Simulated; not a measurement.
# AgNNi3, a composed functional: a self-consistent calculation at fixed positions

Program: an electronic-structure code (development build), plane waves with its own PAW datasets. The cell is a known structure type with other elements put in, at an estimated volume. It was generated, and needn't be a real material.

## Input

Lengths are in Å, energies in eV and positions fractional. Keys for the starting density, mixing and convergence are left out.

```yaml
crystal:
  lattice:
    - [3.848378, 0.0, 0.0]
    - [0.0, 3.848378, 0.0]
    - [0.0, 0.0, 3.848378]
  atoms:
    - { symbol: Ag, position: [0.0, 0.0, 0.0] }
    - { symbol: "N", position: [0.5, 0.5, 0.5] }
    - { symbol: Ni, position: [0.0, 0.5, 0.5], spin: 2.0 }
    - { symbol: Ni, position: [0.5, 0.0, 0.5], spin: -2.0 }
    - { symbol: Ni, position: [0.5, 0.5, 0.0], spin: 2.0 }
kpoints:
  mp_grid: { grid: [5, 5, 5], shift: [0, 0, 0] }
magnetization:
  spin_polarized: true
scf:
  occupations: { method: fermi_dirac }
hamiltonian:
  pseudopotentials: { kind: paw }
  xc:
    exchange: pbe
    correlation: pbe
    exx: [{ coeff: 0.165, omega: 0.742 }, { coeff: 0.044 }]
basis:
  ecutwfc: 420
```

## Result

- Free energy: -25491.6210 eV per cell, -5098.3242 eV per atom (its zero depends on the PAW datasets)
- Energy extrapolated to zero smearing: -25491.5851 eV per cell
- Valence electrons: 78
- k-points at the start of the run: 18
- Spin: collinear
- Total spin moment of the cell: about 1.0 μB

Electrons near each atom are the smooth valence density's integral over a sphere (radii in Å: Ag 1.40, N 1.02, Ni 1.38). The spheres may overlap, only waves up to 11 Å⁻¹ are summed, and the values aren't ionic charges. The spin moments are the program's own, from other spheres that don't overlap.

| Atom | Electrons | Spin moment, μB |
|---|---|---|
| Ag 1 | 18.26 | -0.02 |
| N 2 | 5.03 | 0.10 |
| Ni 3 | 18.07 | 0.45 |
| Ni 4 | 18.10 | 0.08 |
| Ni 5 | 18.07 | 0.45 |

Long-wave Fourier components of the smooth valence density, as its integral over the cell times exp(-iG·r), in electrons:

| h k l | d, Å | Re | Im |
|---|---|---|---|
| 0 0 1 | 3.848 | -4.23 | 0.00 |
| 0 1 0 | 3.848 | -4.17 | 0.00 |
| 1 0 0 | 3.848 | -4.23 | 0.00 |
| 0 1 1 | 2.721 | 1.74 | 0.00 |
| 0 1 -1 | 2.721 | 1.74 | 0.00 |
| 1 0 1 | 2.721 | 1.76 | 0.00 |
| 1 0 -1 | 2.721 | 1.76 | 0.00 |
| 1 1 0 | 2.721 | 1.74 | 0.00 |
| 1 -1 0 | 2.721 | 1.74 | 0.00 |
| 1 1 1 | 2.222 | 41.3 | 0.00 |
| 1 1 -1 | 2.222 | 41.3 | 0.00 |
| 1 -1 1 | 2.222 | 41.3 | 0.00 |
| 1 -1 -1 | 2.222 | 41.3 | 0.00 |
| 0 0 2 | 1.924 | 40.4 | 0.00 |

This state isn't known to be the ground state.
